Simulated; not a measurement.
# CsF6Nb, PBE: a self-consistent calculation at fixed positions

Program: an electronic-structure code (development build), plane waves with its own PAW datasets. The cell is strained, with displaced atoms. It was generated, and needn't be a real material.

## Input

Lengths are in Å, energies in eV and positions fractional. Keys for the starting density, mixing and convergence are left out.

```yaml
crystal:
  lattice:
    - [3.914388, 2.353812, 2.683091]
    - [-3.984798, 2.364517, 2.77594]
    - [-0.025934, -4.671525, 2.690453]
  atoms:
    - { symbol: Cs, position: [0.998384, 0.999529, 0.00553] }
    - { symbol: F, position: [0.211664, 0.584443, 0.311267] }
    - { symbol: F, position: [0.312143, 0.205327, 0.584052] }
    - { symbol: F, position: [0.576845, 0.31436, 0.204639] }
    - { symbol: F, position: [0.802362, 0.417433, 0.689271] }
    - { symbol: F, position: [0.686609, 0.803553, 0.410109] }
    - { symbol: F, position: [0.413271, 0.685556, 0.783715] }
    - { symbol: Nb, position: [0.500346, 0.504916, 0.493635] }
kpoints:
  mp_grid: { grid: [4, 4, 4], shift: [0.0, 0.5, 0.5] }
magnetization:
  spin_polarized: false
scf:
  occupations: { method: fermi_dirac }
hamiltonian:
  pseudopotentials: { kind: paw }
  xc: pbe
basis:
  ecutwfc: 420
```

## Result

- Free energy: -15081.9390 eV per cell, -1885.2424 eV per atom (its zero depends on the PAW datasets)
- Energy extrapolated to zero smearing: -15081.9390 eV per cell
- Valence electrons: 64
- k-points at the start of the run: 32
- Spin: not polarised

Electrons near each atom are the smooth valence density's integral over a sphere (radii in Å: Cs 1.40, F 0.96, Nb 1.40). The spheres may overlap, only waves up to 11 Å⁻¹ are summed, and the values aren't ionic charges.

| Atom | Electrons |
|---|---|
| Cs 1 | 6.69 |
| F 2 | 6.77 |
| F 3 | 6.70 |
| F 4 | 6.74 |
| F 5 | 6.72 |
| F 6 | 6.71 |
| F 7 | 6.74 |
| Nb 8 | 12.48 |

Long-wave Fourier components of the smooth valence density, as its integral over the cell times exp(-iG·r), in electrons:

| h k l | d, Å | Re | Im |
|---|---|---|---|
| 0 1 0 | 5.331 | -16.2 | 0.24 |
| 0 0 1 | 5.293 | -16.6 | -0.63 |
| 1 0 0 | 5.217 | -16.5 | -0.44 |
| 0 1 -1 | 4.035 | 11.8 | -0.28 |
| 1 0 -1 | 4.026 | 12.3 | -0.48 |
| 1 -1 0 | 3.949 | 12.0 | 0.84 |
| 1 1 0 | 3.542 | 12.0 | 0.21 |
| 0 1 1 | 3.528 | 12.0 | -0.59 |
| 1 0 1 | 3.468 | 12.3 | 1.15 |
| 1 1 -1 | 3.241 | -9.06 | 0.83 |
| 1 -1 -1 | 3.186 | -8.31 | 0.18 |
| 1 -1 1 | 3.145 | -7.96 | -1.92 |
| 1 1 1 | 2.716 | 21.3 | -0.03 |
| 0 2 0 | 2.666 | -2.24 | 0.06 |

This state isn't known to be the ground state.
